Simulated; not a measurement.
# Ba2CuBrO2, PBE: a self-consistent calculation at fixed positions

Program: an electronic-structure code (development build), plane waves with its own PAW datasets. The cell is strained, with displaced atoms. It was generated, and needn't be a real material.

## Input

Lengths are in Å, energies in eV and positions fractional. Keys for the starting density, mixing and convergence are left out.

```yaml
crystal:
  lattice:
    - [4.195016, 0.055096, -0.005846]
    - [-2.049794, 3.678882, 0.012038]
    - [-2.094993, 1.232037, 9.77073]
  atoms:
    - { symbol: Ba, position: [0.750745, 0.257159, 0.246447] }
    - { symbol: Ba, position: [0.254986, 0.765745, 0.757234] }
    - { symbol: Cu, position: [0.50311, 0.49572, 0.501907] }
    - { symbol: Br, position: [0.999557, 0.001962, 0.997407] }
    - { symbol: O, position: [0.424682, 0.550073, 0.311566] }
    - { symbol: O, position: [0.560248, 0.446885, 0.679934] }
kpoints:
  mp_grid: { grid: [5, 5, 2], shift: [0.5, 0.5, 0.5] }
magnetization:
  spin_polarized: false
scf:
  occupations: { method: fermi_dirac }
  lower_state_search: "off"
hamiltonian:
  pseudopotentials: { kind: paw }
  xc: pbe
basis:
  ecutwfc: 420
```

## Result

- Free energy: -22449.6715 eV per cell, -3741.6119 eV per atom (its zero depends on the PAW datasets)
- Energy extrapolated to zero smearing: -22449.6715 eV per cell
- Valence electrons: 58
- k-points at the start of the run: 25
- Spin: not polarised

Electrons near each atom are the smooth valence density's integral over a sphere (radii in Å: Ba 1.40, Cu 1.40, Br 1.40, O 0.95). The spheres may overlap, only waves up to 11 Å⁻¹ are summed, and the values aren't ionic charges.

| Atom | Electrons |
|---|---|
| Ba 1 | 7.43 |
| Ba 2 | 7.41 |
| Cu 3 | 19.24 |
| Br 4 | 6.14 |
| O 5 | 5.66 |
| O 6 | 5.70 |

Long-wave Fourier components of the smooth valence density, as its integral over the cell times exp(-iG·r), in electrons:

| h k l | d, Å | Re | Im |
|---|---|---|---|
| 0 0 1 | 9.765 | -16.1 | 0.18 |
| 0 0 2 | 4.882 | 1.84 | -0.34 |
| 0 1 0 | 3.674 | -21.2 | -0.59 |
| 1 0 0 | 3.662 | -21.2 | -0.12 |
| 0 1 1 | 3.596 | 17.1 | 1.27 |
| 1 -1 -1 | 3.585 | -21.5 | 0.40 |
| 1 0 -1 | 3.579 | 17.7 | 0.03 |
| 1 -1 0 | 3.501 | 17.5 | -0.86 |
| 0 1 -1 | 3.300 | 27.5 | -0.01 |
| 1 0 1 | 3.296 | 26.5 | -0.65 |
| 0 0 3 | 3.255 | -3.47 | 1.49 |
| 1 -1 -2 | 3.244 | 26.3 | 0.20 |
| 0 1 2 | 3.139 | -8.52 | 0.34 |
| 1 0 -2 | 3.123 | -9.10 | -0.18 |

This state isn't known to be the ground state.
